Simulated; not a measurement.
# Br2O2Au2, a composed functional: a self-consistent calculation at fixed positions

Program: an electronic-structure code (development build), plane waves with its own PAW datasets. The cell is a known structure type with other elements put in, then strained and with its atoms displaced. It was generated, and needn't be a real material.

## Input

Lengths are in Å, energies in eV and positions fractional. Keys for the starting density, mixing and convergence are left out.

```yaml
crystal:
  lattice:
    - [3.451968, -0.024693, 0.118303]
    - [-0.027502, 4.064788, -0.108995]
    - [0.289884, -0.239805, 8.909346]
  atoms:
    - { symbol: Br, position: [0.257348, 0.266469, 0.160671] }
    - { symbol: Br, position: [0.824873, 0.728177, 0.830746] }
    - { symbol: O, position: [0.741576, 0.769955, 0.487947] }
    - { symbol: O, position: [0.270249, 0.327874, 0.546275] }
    - { symbol: Au, position: [0.726782, 0.214134, 0.392995] }
    - { symbol: Au, position: [0.26544, 0.759105, 0.614728] }
kpoints:
  mp_grid: { grid: [5, 5, 2], shift: [0.0, 0.0, 0.5] }
magnetization:
  spin_polarized: false
scf:
  occupations: { method: gaussian, width: 0.0234 }
  lower_state_search: "off"
hamiltonian:
  pseudopotentials: { kind: paw }
  xc: { exchange: r2scan, correlation: pbesol }
total_charge: 2
basis:
  ecutwfc: 500
```

## Result

- Free energy: -33097.6129 eV per cell, -5516.2688 eV per atom (its zero depends on the PAW datasets)
- Energy extrapolated to zero smearing: -33097.6124 eV per cell
- Valence electrons: 62
- k-points at the start of the run: 25
- Spin: not polarised

Electrons near each atom are the smooth valence density's integral over a sphere (radii in Å: Br 1.40, O 0.95, Au 1.40). The spheres may overlap, only waves up to 11 Å⁻¹ are summed, and the values aren't ionic charges.

| Atom | Electrons |
|---|---|
| Br 1 | 5.64 |
| Br 2 | 5.81 |
| O 3 | 5.62 |
| O 4 | 5.65 |
| Au 5 | 17.57 |
| Au 6 | 18.12 |

Long-wave Fourier components of the smooth valence density, as its integral over the cell times exp(-iG·r), in electrons:

| h k l | d, Å | Re | Im |
|---|---|---|---|
| 0 0 1 | 8.885 | -32.0 | 2.02 |
| 0 0 2 | 4.442 | 10.1 | -2.47 |
| 0 1 0 | 4.060 | 1.25 | 0.80 |
| 0 1 -1 | 3.769 | 20.2 | 1.56 |
| 0 1 1 | 3.621 | -22.9 | -2.82 |
| 1 0 0 | 3.446 | -2.49 | -0.32 |
| 1 0 1 | 3.287 | 15.9 | 0.70 |
| 1 0 -1 | 3.143 | -8.40 | -2.37 |
| 0 1 -2 | 3.079 | -15.4 | -3.37 |
| 0 0 3 | 2.962 | -1.10 | 0.99 |
| 0 1 2 | 2.921 | 14.7 | 2.66 |
| 1 0 2 | 2.815 | -29.8 | 2.38 |
| 1 -1 0 | 2.642 | -9.10 | 2.29 |
| 1 0 -2 | 2.640 | 24.6 | 0.86 |

This state isn't known to be the ground state.
